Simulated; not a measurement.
# Cu2S4, LDA with spin-orbit coupling: a self-consistent calculation at fixed positions

Program: an electronic-structure code (development build), plane waves with its own PAW datasets. The cell is a known structure type with other elements put in, at an estimated volume. It was generated, and needn't be a real material.

## Input

Lengths are in Å, energies in eV and positions fractional. Keys for the starting density, mixing and convergence are left out.

```yaml
crystal:
  lattice:
    - [4.77372353, 0.0, 0.0]
    - [0.0, 5.88412731, 0.0]
    - [0.0, 0.0, 3.55730358]
  atoms:
    - { symbol: Cu, position: [0.0, 0.0, 0.0], spin: 1, spin_axis: [0.0, 0.0, 1.0] }
    - { symbol: Cu, position: [0.5, 0.5, 0.5], spin: 1, spin_axis: [0.0, 0.0, 1.0] }
    - { symbol: S, position: [0.8165, 0.6151, 0.0] }
    - { symbol: S, position: [0.1835, 0.3849, 0.0] }
    - { symbol: S, position: [0.3165, 0.8849, 0.5] }
    - { symbol: S, position: [0.6835, 0.1151, 0.5] }
kpoints:
  mp_grid: { grid: [4, 3, 5], shift: [0.5, 0.0, 0.0] }
magnetization:
  noncollinear: true
  spin_orbit: true
scf:
  occupations: { method: fermi_dirac, width: 0.0222 }
hamiltonian:
  pseudopotentials: { kind: paw_fr }
  xc: lda
basis:
  ecutwfc: 420
```

## Result

- Free energy: -16590.9652 eV per cell, -2765.1609 eV per atom (its zero depends on the PAW datasets)
- Energy extrapolated to zero smearing: -16590.9632 eV per cell
- Valence electrons: 62
- k-points at the start of the run: 12
- Spin: spinor wavefunctions, with every site's spin moment under 0.01 μB

Electrons near each atom are the smooth valence density's integral over a sphere (radii in Å: Cu 1.40, S 1.32). The spheres may overlap, only waves up to 11 Å⁻¹ are summed, and the values aren't ionic charges.

| Atom | Electrons |
|---|---|
| Cu 1 | 18.70 |
| Cu 2 | 18.70 |
| S 3 | 5.28 |
| S 4 | 5.28 |
| S 5 | 5.28 |
| S 6 | 5.28 |

Long-wave Fourier components of the smooth valence density, as its integral over the cell times exp(-iG·r), in electrons:

| h k l | d, Å | Re | Im |
|---|---|---|---|
| 1 1 0 | 3.707 | 27.4 | 0.00 |
| 1 -1 0 | 3.707 | 27.4 | 0.00 |
| 0 1 1 | 3.044 | 21.5 | 0.00 |
| 0 1 -1 | 3.044 | 21.5 | 0.00 |
| 0 2 0 | 2.942 | 30.0 | 0.00 |
| 1 0 1 | 2.852 | 32.1 | 0.00 |
| 1 0 -1 | 2.852 | 32.1 | 0.00 |
| 1 1 1 | 2.567 | -4.36 | 0.00 |
| 1 1 -1 | 2.567 | -4.36 | 0.00 |
| 1 -1 1 | 2.567 | 4.36 | 0.00 |
| 1 -1 -1 | 2.567 | 4.36 | 0.00 |
| 1 2 0 | 2.505 | 6.41 | 0.00 |
| 1 -2 0 | 2.505 | -6.41 | 0.00 |
| 2 0 0 | 2.387 | 21.4 | 0.00 |

This state isn't known to be the ground state.
